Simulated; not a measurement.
# Nd2Pd2P2, PBE: a self-consistent calculation at fixed positions

Program: an electronic-structure code (development build), plane waves with its own PAW datasets. The cell is a slab in vacuum. It was generated, and needn't be a real material.

## Input

Lengths are in Å, energies in eV and positions fractional. Keys for the starting density, mixing and convergence are left out.

```yaml
crystal:
  lattice:
    - [4.032207, 0.0, 0.0]
    - [1.949882, -3.578771, 0.0]
    - [0.0, 0.0, 16.769741]
  atoms:
    - { symbol: Nd, position: [0.946552, 0.028204, 0.061421] }
    - { symbol: Nd, position: [0.971974, 0.070605, 0.299477] }
    - { symbol: Pd, position: [0.680369, 0.639869, 0.181765] }
    - { symbol: Pd, position: [0.366612, 0.381041, 0.414786] }
    - { symbol: P, position: [0.362682, 0.314997, 0.176484] }
    - { symbol: P, position: [0.717683, 0.662251, 0.407244] }
kpoints:
  mp_grid: { grid: [5, 5, 1], shift: [0.0, 0.0, 0.0] }
magnetization:
  spin_polarized: false
scf:
  occupations: { method: fermi_dirac }
  lower_state_search: "off"
hamiltonian:
  pseudopotentials: { kind: paw }
  xc: pbe
basis:
  ecutwfc: 420
```

## Result

- Free energy: -30120.0217 eV per cell, -5020.0036 eV per atom (its zero depends on the PAW datasets)
- Energy extrapolated to zero smearing: -30119.3968 eV per cell
- Valence electrons: 74
- k-points at the start of the run: 13
- Spin: not polarised

Electrons near each atom are the smooth valence density's integral over a sphere (radii in Å: Nd 1.40, Pd 1.40, P 1.39). The spheres may overlap, only waves up to 11 Å⁻¹ are summed, and the values aren't ionic charges.

| Atom | Electrons |
|---|---|
| Nd 1 | 11.54 |
| Nd 2 | 11.60 |
| Pd 3 | 17.69 |
| Pd 4 | 17.54 |
| P 5 | 4.97 |
| P 6 | 4.86 |

Long-wave Fourier components of the smooth valence density, as its integral over the cell times exp(-iG·r), in electrons:

| h k l | d, Å | Re | Im |
|---|---|---|---|
| 0 0 1 | 16.770 | -1.41 | -50.2 |
| 0 0 2 | 8.385 | -5.16 | 1.07 |
| 0 0 3 | 5.590 | -4.58 | -17.9 |
| 0 0 4 | 4.192 | -9.68 | 13.1 |
| 0 1 0 | 3.579 | -5.36 | -3.82 |
| 1 0 0 | 3.541 | -1.22 | 6.70 |
| 0 1 1 | 3.500 | 10.2 | 13.1 |
| 0 1 -1 | 3.500 | 10.2 | 4.41 |
| 1 1 0 | 3.485 | 6.59 | 0.87 |
| 1 0 1 | 3.464 | 16.8 | 13.3 |
| 1 0 -1 | 3.464 | 1.43 | 11.2 |
| 1 1 1 | 3.412 | -1.04 | -14.7 |
| 1 1 -1 | 3.412 | 7.88 | -8.87 |
| 0 0 5 | 3.354 | 15.4 | -4.84 |

This state isn't known to be the ground state.
